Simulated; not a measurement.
# Sb2Au2Zr4, a composed functional: a self-consistent calculation at fixed positions

Program: an electronic-structure code (development build), plane waves with its own PAW datasets. The cell is a known structure type with other elements put in, at an estimated volume. It was generated, and needn't be a real material.

## Input

Lengths are in Å, energies in eV and positions fractional. Keys for the starting density, mixing and convergence are left out.

```yaml
crystal:
  lattice:
    - [4.53039, 3.69208, 0.0]
    - [4.53039, -3.69208, 0.0]
    - [0.0, 0.0, -5.703633]
  atoms:
    - { symbol: Sb, position: [0.2076, 0.7924, 0.75] }
    - { symbol: Sb, position: [0.7924, 0.2076, 0.25] }
    - { symbol: Au, position: [0.5, 0.5, 0.0] }
    - { symbol: Au, position: [0.5, 0.5, 0.5] }
    - { symbol: Zr, position: [0.6614, 0.9836, 0.75] }
    - { symbol: Zr, position: [0.3386, 0.0164, 0.25] }
    - { symbol: Zr, position: [0.9836, 0.6614, 0.25] }
    - { symbol: Zr, position: [0.0164, 0.3386, 0.75] }
kpoints:
  mp_grid: { grid: [3, 3, 3], shift: [0.5, 0.5, 0.5] }
magnetization:
  spin_polarized: false
scf:
  occupations: { method: methfessel_paxton, width: 0.0314 }
  lower_state_search: "off"
hamiltonian:
  pseudopotentials: { kind: paw }
  xc: { exchange: r2scan, correlation: pbe }
basis:
  ecutwfc: 500
```

## Result

- Free energy: -56100.6716 eV per cell, -7012.5840 eV per atom (its zero depends on the PAW datasets)
- Energy extrapolated to zero smearing: -56100.6720 eV per cell
- Valence electrons: 116
- k-points at the start of the run: 8
- Spin: not polarised

Electrons near each atom are the smooth valence density's integral over a sphere (radii in Å: Sb 1.40, Au 1.40, Zr 1.40). The spheres may overlap, only waves up to 11 Å⁻¹ are summed, and the values aren't ionic charges.

| Atom | Electrons |
|---|---|
| Sb 1 | 13.29 |
| Sb 2 | 13.29 |
| Au 3 | 17.98 |
| Au 4 | 17.98 |
| Zr 5 | 9.79 |
| Zr 6 | 9.79 |
| Zr 7 | 9.79 |
| Zr 8 | 9.79 |

Long-wave Fourier components of the smooth valence density, as its integral over the cell times exp(-iG·r), in electrons:

| h k l | d, Å | Re | Im |
|---|---|---|---|
| 0 1 0 | 5.724 | -17.4 | 0.00 |
| 1 0 0 | 5.724 | -17.4 | 0.00 |
| 1 1 0 | 4.530 | 32.9 | 0.00 |
| 0 1 1 | 4.040 | -9.27 | 0.00 |
| 0 1 -1 | 4.040 | 9.27 | 0.00 |
| 1 0 1 | 4.040 | 9.27 | 0.00 |
| 1 0 -1 | 4.040 | -9.27 | 0.00 |
| 1 -1 0 | 3.692 | -3.03 | 0.00 |
| 1 -1 1 | 3.099 | -12.4 | 0.00 |
| 1 -1 -1 | 3.099 | 12.4 | 0.00 |
| 0 2 0 | 2.862 | 13.7 | 0.00 |
| 2 0 0 | 2.862 | 13.7 | 0.00 |
| 0 0 2 | 2.852 | -16.7 | 0.00 |
| 1 2 0 | 2.796 | -28.4 | 0.00 |

This state isn't known to be the ground state.
